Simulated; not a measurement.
# LaO6Ba2Co, r2SCAN: a self-consistent calculation at fixed positions

Program: an electronic-structure code (development build), plane waves with its own PAW datasets. The cell is a known structure type with other elements put in, then strained and with its atoms displaced. It was generated, and needn't be a real material.

## Input

Lengths are in Å, energies in eV and positions fractional. Keys for the starting density, mixing and convergence are left out.

```yaml
crystal:
  lattice:
    - [2.920407, 3.015176, 4.311955]
    - [2.919851, -2.926056, 4.265769]
    - [5.829843, 0.003604, 0.040926]
  atoms:
    - { symbol: La, position: [0.496899, 0.49642, 0.004689] }
    - { symbol: O, position: [0.21236, 0.74987, 0.297889] }
    - { symbol: O, position: [0.792819, 0.252647, 0.708125] }
    - { symbol: O, position: [0.805442, 0.24985, 0.231864] }
    - { symbol: O, position: [0.206272, 0.755997, 0.759904] }
    - { symbol: Ba, position: [0.752179, 0.737432, 0.262833] }
    - { symbol: Ba, position: [0.248598, 0.258948, 0.737889] }
    - { symbol: Co, position: [0.003752, 0.003324, 0.499103] }
    - { symbol: O, position: [0.261834, 0.185502, 0.277162] }
    - { symbol: O, position: [0.727852, 0.813738, 0.728497] }
kpoints:
  mp_grid: { grid: [4, 4, 4], shift: [0.0, 0.0, 0.0] }
magnetization:
  spin_polarized: false
scf:
  occupations: { method: fermi_dirac, width: 0.0241 }
  lower_state_search: "off"
hamiltonian:
  pseudopotentials: { kind: paw }
  xc: r2scan
basis:
  ecutwfc: 500
```

## Result

- Free energy: -26744.4477 eV per cell, -2674.4448 eV per atom (its zero depends on the PAW datasets)
- Energy extrapolated to zero smearing: -26744.4282 eV per cell
- Valence electrons: 84
- k-points at the start of the run: 36
- Spin: not polarised

Electrons near each atom are the smooth valence density's integral over a sphere (radii in Å: La 1.40, O 0.95, Ba 1.40, Co 1.39). The spheres may overlap, only waves up to 11 Å⁻¹ are summed, and the values aren't ionic charges.

| Atom | Electrons |
|---|---|
| La 1 | 8.56 |
| O 2 | 5.65 |
| O 3 | 5.66 |
| O 4 | 5.65 |
| O 5 | 5.65 |
| Ba 6 | 7.36 |
| Ba 7 | 7.36 |
| Co 8 | 17.52 |
| O 9 | 5.64 |
| O 10 | 5.62 |

Long-wave Fourier components of the smooth valence density, as its integral over the cell times exp(-iG·r), in electrons:

| h k l | d, Å | Re | Im |
|---|---|---|---|
| 1 0 0 | 4.917 | 12.6 | -0.68 |
| 0 1 0 | 4.836 | 11.1 | -0.45 |
| 1 1 1 | 4.833 | -11.3 | 0.68 |
| 0 0 1 | 4.796 | -12.3 | -0.15 |
| 1 1 0 | 4.268 | 19.6 | -1.62 |
| 1 0 1 | 4.162 | -19.9 | 0.37 |
| 0 1 1 | 4.160 | -20.0 | 0.17 |
| 2 1 1 | 3.007 | -15.1 | 1.06 |
| 1 0 -1 | 2.989 | -14.6 | 1.16 |
| 1 -1 0 | 2.970 | 13.5 | 0.34 |
| 1 2 1 | 2.969 | -15.1 | 0.58 |
| 0 1 -1 | 2.953 | -14.8 | -0.31 |
| 1 1 2 | 2.915 | 14.0 | 0.11 |
| 2 1 0 | 2.584 | 15.5 | -1.64 |

This state isn't known to be the ground state.
